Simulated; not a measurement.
# Rb, LDA: a self-consistent calculation at fixed positions

Program: an electronic-structure code (development build), plane waves with its own PAW datasets. The system is an isolated atom, molecule or cluster in a periodic box.

## Input

Lengths are in Å, energies in eV and positions fractional. Keys for the starting density, mixing and convergence are left out.

```yaml
crystal:
  lattice:
    - [10.452026, 0.0, 0.0]
    - [0.0, 10.452026, 0.0]
    - [0.0, 0.0, 10.452026]
  atoms:
    - { symbol: Rb, position: [0.5, 0.5, 0.5], spin: 1.0 }
kpoints:
  mp_grid: { grid: [1, 1, 1], shift: [0.0, 0.0, 0.0] }
magnetization:
  spin_polarized: true
scf:
  occupations: { method: gaussian, width: 0.0142 }
hamiltonian:
  pseudopotentials: { kind: paw }
  xc: lda
basis:
  ecutwfc: 420
```

## Result

- Free energy: -3169.8977 eV per cell, -3169.8977 eV per atom (its zero depends on the PAW datasets)
- Energy extrapolated to zero smearing: -3169.8977 eV per cell
- Valence electrons: 9
- k-points at the start of the run: 1
- Spin: collinear
- Total spin moment of the cell: about 1.0 μB

Electrons near each atom are the smooth valence density's integral over a sphere (radii in Å: Rb 1.40). The spheres may overlap, only waves up to 11 Å⁻¹ are summed, and the values aren't ionic charges. The spin moments are the program's own, from other spheres that don't overlap.

| Atom | Electrons | Spin moment, μB |
|---|---|---|
| Rb 1 | 7.41 | 0.93 |

Long-wave Fourier components of the smooth valence density, as its integral over the cell times exp(-iG·r), in electrons:

| h k l | d, Å | Re | Im |
|---|---|---|---|
| 0 0 1 | 10.452 | -8.16 | 0.00 |
| 0 1 0 | 10.452 | -8.16 | 0.00 |
| 1 0 0 | 10.452 | -8.16 | 0.00 |
| 0 1 1 | 7.391 | 7.52 | 0.00 |
| 0 1 -1 | 7.391 | 7.52 | 0.00 |
| 1 0 1 | 7.391 | 7.52 | 0.00 |
| 1 0 -1 | 7.391 | 7.52 | 0.00 |
| 1 1 0 | 7.391 | 7.52 | 0.00 |
| 1 -1 0 | 7.391 | 7.52 | 0.00 |
| 1 1 1 | 6.035 | -7.00 | 0.00 |
| 1 1 -1 | 6.035 | -7.00 | 0.00 |
| 1 -1 1 | 6.035 | -7.00 | 0.00 |
| 1 -1 -1 | 6.035 | -7.00 | 0.00 |
| 0 0 2 | 5.226 | 6.57 | 0.00 |

This state isn't known to be the ground state.
